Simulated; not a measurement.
# ScPd3B, r2SCAN with spin-orbit coupling: a self-consistent calculation at fixed positions

Program: an electronic-structure code (development build), plane waves with its own PAW datasets. The cell is a known structure type with other elements put in, then strained and with its atoms displaced. It was generated, and needn't be a real material.

## Input

Lengths are in Å, energies in eV and positions fractional. Keys for the starting density, mixing and convergence are left out.

```yaml
crystal:
  lattice:
    - [3.954663, -0.030137, -0.051339]
    - [-0.030137, 3.972447, 0.039304]
    - [-0.051339, 0.039304, 3.937459]
  atoms:
    - { symbol: Sc, position: [0.991724, 0.933481, 0.016729] }
    - { symbol: Pd, position: [0.023298, 0.500762, 0.495765], spin: 1, spin_axis: [-0.01304, 0.00998, 0.99987] }
    - { symbol: Pd, position: [0.478987, 0.99002, 0.510203], spin: 1, spin_axis: [-0.01304, 0.00998, 0.99987] }
    - { symbol: Pd, position: [0.52805, 0.491121, 0.008561], spin: 1, spin_axis: [-0.01304, 0.00998, 0.99987] }
    - { symbol: B, position: [0.464459, 0.496854, 0.523104] }
kpoints:
  mp_grid: { grid: [5, 5, 5], shift: [0.5, 0.5, 0.0] }
magnetization:
  noncollinear: true
  spin_orbit: true
scf:
  occupations: { method: fermi_dirac }
hamiltonian:
  pseudopotentials: { kind: paw_fr }
  xc: r2scan
basis:
  ecutwfc: 500
```

## Result

- Free energy: -23232.2459 eV per cell, -4646.4492 eV per atom (its zero depends on the PAW datasets)
- Energy extrapolated to zero smearing: -23232.1996 eV per cell
- Valence electrons: 68
- k-points at the start of the run: 125
- Spin: spinor wavefunctions, with every site's spin moment under 0.01 μB

Electrons near each atom are the smooth valence density's integral over a sphere (radii in Å: Sc 1.40, Pd 1.40, B 1.15). The spheres may overlap, only waves up to 11 Å⁻¹ are summed, and the values aren't ionic charges.

| Atom | Electrons |
|---|---|
| Sc 1 | 9.78 |
| Pd 2 | 18.12 |
| Pd 3 | 17.99 |
| Pd 4 | 18.01 |
| B 5 | 4.32 |

Long-wave Fourier components of the smooth valence density, as its integral over the cell times exp(-iG·r), in electrons:

| h k l | d, Å | Re | Im |
|---|---|---|---|
| 0 1 0 | 3.971 | -8.78 | 3.30 |
| 1 0 0 | 3.953 | -7.88 | -1.47 |
| 0 0 1 | 3.936 | -8.09 | -0.76 |
| 1 0 -1 | 2.826 | -4.04 | 6.92 |
| 0 1 1 | 2.823 | -4.22 | 1.91 |
| 1 -1 0 | 2.823 | -4.50 | -3.61 |
| 1 1 0 | 2.781 | -4.30 | 1.22 |
| 0 1 -1 | 2.769 | -4.54 | 0.23 |
| 1 0 1 | 2.754 | -3.53 | 4.34 |
| 1 -1 -1 | 2.330 | 30.8 | -3.54 |
| 1 1 -1 | 2.276 | 29.2 | 2.32 |
| 1 1 1 | 2.267 | 29.6 | 0.10 |
| 1 -1 1 | 2.260 | 29.2 | -5.64 |
| 0 2 0 | 1.986 | 25.0 | 4.63 |

This state isn't known to be the ground state.
